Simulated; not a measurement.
# Al9N8, r2SCAN: a self-consistent calculation at fixed positions

Program: an electronic-structure code (development build), plane waves with its own PAW datasets. The cell is a slab in vacuum. It was generated, and needn't be a real material.

## Input

Lengths are in Å, energies in eV and positions fractional. Keys for the starting density, mixing and convergence are left out.

```yaml
crystal:
  lattice:
    - [9.39934514, 0.0, 0.0]
    - [-4.69967257, 8.14007167, 0.0]
    - [0.0, 0.0, 12.0]
  atoms:
    - { symbol: Al, position: [0.0, 0.0, 0.5], spin: 0.1 }
    - { symbol: Al, position: [0.0, 0.333333333, 0.5], spin: 0.1 }
    - { symbol: Al, position: [0.0, 0.666666667, 0.5], spin: 0.1 }
    - { symbol: Al, position: [0.333333333, 0.0, 0.5], spin: 0.1 }
    - { symbol: Al, position: [0.333333333, 0.333333333, 0.5], spin: 0.1 }
    - { symbol: Al, position: [0.333333333, 0.666666667, 0.5], spin: 0.1 }
    - { symbol: Al, position: [0.666666667, 0.0, 0.5], spin: 0.1 }
    - { symbol: Al, position: [0.666666667, 0.333333333, 0.5], spin: 0.1 }
    - { symbol: Al, position: [0.666666667, 0.666666667, 0.5], spin: 0.1 }
    - { symbol: "N", position: [0.111111111, 0.222222222, 0.5], spin: 0.1 }
    - { symbol: "N", position: [0.111111111, 0.555555556, 0.5], spin: 0.1 }
    - { symbol: "N", position: [0.111111111, 0.888888889, 0.5], spin: 0.1 }
    - { symbol: "N", position: [0.444444444, 0.222222222, 0.5], spin: 0.1 }
    - { symbol: "N", position: [0.444444444, 0.555555556, 0.5], spin: 0.1 }
    - { symbol: "N", position: [0.444444444, 0.888888889, 0.5], spin: 0.1 }
    - { symbol: "N", position: [0.777777778, 0.222222222, 0.5], spin: 0.1 }
    - { symbol: "N", position: [0.777777778, 0.555555556, 0.5], spin: 0.1 }
kpoints:
  mp_grid: { grid: [3, 3, 1], shift: [0.0, 0.0, 0.0] }
magnetization:
  spin_polarized: true
scf:
  occupations: { method: fermi_dirac }
  lower_state_search: "off"
hamiltonian:
  pseudopotentials: { kind: paw }
  xc: r2scan
basis:
  ecutwfc: 500
total_charge: 2
```

## Result

- Free energy: -7950.2520 eV per cell, -467.6619 eV per atom (its zero depends on the PAW datasets)
- Valence electrons: 65
- Spin: collinear
- Total spin moment of the cell: about 0.9 μB

Electrons near each atom are the smooth valence density's integral over a sphere (radii in Å: Al 1.40, N 1.02). The spheres may overlap, only waves up to 11 Å⁻¹ are summed, and the values aren't ionic charges. The spin moments are the program's own, from other spheres that don't overlap.

| Atom | Electrons | Spin moment, μB |
|---|---|---|
| Al 1 | 2.67 | 0.00 |
| Al 2 | 3.30 | 0.00 |
| Al 3 | 3.30 | 0.00 |
| Al 4 | 3.27 | 0.00 |
| Al 5 | 3.27 | 0.00 |
| Al 6 | 3.30 | 0.00 |
| Al 7 | 2.67 | 0.00 |
| Al 8 | 3.27 | 0.00 |
| Al 9 | 2.67 | 0.00 |
| N 10 | 5.10 | 0.06 |
| N 11 | 5.10 | 0.13 |
| N 12 | 5.10 | 0.06 |
| N 13 | 5.10 | 0.13 |
| N 14 | 5.10 | 0.06 |
| N 15 | 5.10 | 0.06 |
| N 16 | 5.10 | 0.06 |
| N 17 | 5.10 | 0.06 |

Long-wave Fourier components of the smooth valence density, as its integral over the cell times exp(-iG·r), in electrons:

| h k l | d, Å | Re | Im |
|---|---|---|---|
| 0 0 1 | 12.000 | -62.1 | 0.00 |
| 1 0 0 | 8.140 | -0.86 | -4.89 |
| 1 -1 0 | 8.140 | -3.80 | -3.19 |
| 0 1 0 | 8.140 | -3.80 | -3.19 |
| 0 1 1 | 6.736 | 3.71 | 3.11 |
| 0 1 -1 | 6.736 | 3.71 | 3.11 |
| 1 0 1 | 6.736 | 0.84 | 4.77 |
| 1 0 -1 | 6.736 | 0.84 | 4.77 |
| 1 -1 1 | 6.736 | 3.71 | 3.11 |
| 1 -1 -1 | 6.736 | 3.71 | 3.11 |
| 0 0 2 | 6.000 | 54.4 | 0.00 |
| 0 1 2 | 4.830 | -3.43 | -2.88 |
| 0 1 -2 | 4.830 | -3.43 | -2.88 |
| 1 0 2 | 4.830 | -0.78 | -4.41 |

This state isn't known to be the ground state.
